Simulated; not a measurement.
# Mn2Sn2O6, PBE: a self-consistent calculation at fixed positions

Program: an electronic-structure code (development build), plane waves with its own PAW datasets. The cell is strained, with displaced atoms. It was generated, and needn't be a real material.

## Input

Lengths are in Å, energies in eV and positions fractional. Keys for the starting density, mixing and convergence are left out.

```yaml
crystal:
  lattice:
    - [-0.037583, -3.004973, 4.499854]
    - [2.565646, -1.794344, -4.588841]
    - [3.174637, 1.76198, 4.51785]
  atoms:
    - { symbol: Mn, position: [0.649237, 0.378576, 0.084402] }
    - { symbol: Mn, position: [0.327653, 0.642297, 0.934488] }
    - { symbol: Sn, position: [0.873215, 0.166016, 0.455495] }
    - { symbol: Sn, position: [0.127142, 0.865545, 0.591122] }
    - { symbol: O, position: [0.044926, 0.588163, 0.726113] }
    - { symbol: O, position: [0.403493, 0.206647, 0.735224] }
    - { symbol: O, position: [0.768934, 0.003109, 0.77447] }
    - { symbol: O, position: [0.958303, 0.432543, 0.249091] }
    - { symbol: O, position: [0.55845, 0.801282, 0.235575] }
    - { symbol: O, position: [0.22745, 0.003986, 0.234131] }
kpoints:
  mp_grid: { grid: [4, 4, 4], shift: [0.0, 0.5, 0.5] }
magnetization:
  spin_polarized: false
scf:
  occupations: { method: fermi_dirac, width: 0.1143 }
  lower_state_search: "off"
hamiltonian:
  pseudopotentials: { kind: paw }
  xc: pbe
basis:
  ecutwfc: 420
```

## Result

- Free energy: -23243.4203 eV per cell, -2324.3420 eV per atom (its zero depends on the PAW datasets)
- Energy extrapolated to zero smearing: -23243.1324 eV per cell
- Valence electrons: 94
- k-points at the start of the run: 32
- Spin: not polarised

Electrons near each atom are the smooth valence density's integral over a sphere (radii in Å: Mn 1.40, Sn 1.40, O 0.95). The spheres may overlap, only waves up to 11 Å⁻¹ are summed, and the values aren't ionic charges.

| Atom | Electrons |
|---|---|
| Mn 1 | 14.05 |
| Mn 2 | 14.22 |
| Sn 3 | 12.45 |
| Sn 4 | 13.17 |
| O 5 | 5.80 |
| O 6 | 5.76 |
| O 7 | 5.66 |
| O 8 | 5.62 |
| O 9 | 5.59 |
| O 10 | 5.63 |

Long-wave Fourier components of the smooth valence density, as its integral over the cell times exp(-iG·r), in electrons:

| h k l | d, Å | Re | Im |
|---|---|---|---|
| 0 0 1 | 4.821 | 3.68 | 1.36 |
| 1 -1 1 | 4.535 | -2.01 | 0.94 |
| 0 1 0 | 4.516 | -0.14 | 0.17 |
| 1 0 0 | 4.436 | 3.62 | -2.17 |
| 0 1 -1 | 4.011 | -13.4 | 0.21 |
| 1 -1 0 | 3.963 | -16.2 | -1.44 |
| 1 0 1 | 3.902 | -11.7 | 2.23 |
| 1 -1 2 | 2.891 | -28.9 | 3.46 |
| 0 1 1 | 2.863 | -25.8 | 6.06 |
| 1 0 -1 | 2.863 | -29.6 | -3.88 |
| 1 -2 1 | 2.777 | 21.4 | 2.47 |
| 1 1 0 | 2.711 | 22.8 | -1.38 |
| 2 -1 1 | 2.704 | 24.3 | -0.22 |
| 0 1 -2 | 2.490 | -2.98 | -1.47 |

This state isn't known to be the ground state.
